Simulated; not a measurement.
# AsBO4, PBE with spin-orbit coupling: a self-consistent calculation at fixed positions

Program: an electronic-structure code (development build), plane waves with its own PAW datasets. The cell is a known structure type with other elements put in, at an estimated volume, with no exact symmetry. It was generated, and needn't be a real material.

## Input

Lengths are in Å, energies in eV and positions fractional. Keys for the starting density, mixing and convergence are left out.

```yaml
crystal:
  lattice:
    - [0.04999456, 4.51308951, -0.07000687]
    - [4.39050607, 0.04999456, 0.00127944]
    - [2.21927414, 2.33490316, -3.35399802]
  atoms:
    - { symbol: As, position: [0.032699, 0.979192, 0.996688] }
    - { symbol: B, position: [0.756305, 0.263812, 0.529363] }
    - { symbol: O, position: [0.380405, 0.312659, 0.725113] }
    - { symbol: O, position: [0.686873, 0.06923, 0.325548] }
    - { symbol: O, position: [0.909842, 0.004359, 0.680459] }
    - { symbol: O, position: [0.022258, 0.592442, 0.288421] }
kpoints:
  mp_grid: { grid: [5, 5, 5], shift: [0.0, 0.5, 0.0] }
magnetization:
  noncollinear: true
  spin_orbit: true
scf:
  occupations: { method: fermi_dirac }
hamiltonian:
  pseudopotentials: { kind: paw_fr }
  xc: pbe
basis:
  ecutwfc: 420
```

## Result

- Free energy: -7279.9291 eV per cell, -1213.3215 eV per atom (its zero depends on the PAW datasets)
- Energy extrapolated to zero smearing: -7279.9291 eV per cell
- Valence electrons: 42
- k-points at the start of the run: 63
- Spin: spinor wavefunctions, with every site's spin moment under 0.01 μB

Electrons near each atom are the smooth valence density's integral over a sphere (radii in Å: As 1.40, B 1.15, O 0.95). The spheres may overlap, only waves up to 11 Å⁻¹ are summed, and the values aren't ionic charges.

| Atom | Electrons |
|---|---|
| As 1 | 17.38 |
| B 2 | 4.94 |
| O 3 | 6.02 |
| O 4 | 5.80 |
| O 5 | 5.91 |
| O 6 | 6.14 |

Long-wave Fourier components of the smooth valence density, as its integral over the cell times exp(-iG·r), in electrons:

| h k l | d, Å | Re | Im |
|---|---|---|---|
| 1 0 1 | 3.787 | 13.3 | -8.90 |
| 1 0 0 | 3.677 | 14.2 | 2.47 |
| 0 1 0 | 3.663 | 14.1 | -4.16 |
| 0 1 1 | 3.659 | 13.6 | 6.69 |
| 0 0 1 | 3.318 | 3.01 | 0.55 |
| 1 1 1 | 3.182 | 8.94 | 0.51 |
| 1 -1 0 | 3.111 | 8.73 | -1.48 |
| 1 1 2 | 2.322 | 8.82 | -12.6 |
| 1 -1 1 | 2.296 | 8.86 | 7.63 |
| 1 1 0 | 2.272 | 7.85 | 10.5 |
| 2 0 1 | 2.255 | -1.87 | -3.32 |
| 1 -1 -1 | 2.244 | 8.07 | -15.3 |
| 0 2 1 | 2.195 | -1.85 | 0.98 |
| 1 0 2 | 2.011 | 4.29 | -1.96 |

This state isn't known to be the ground state.
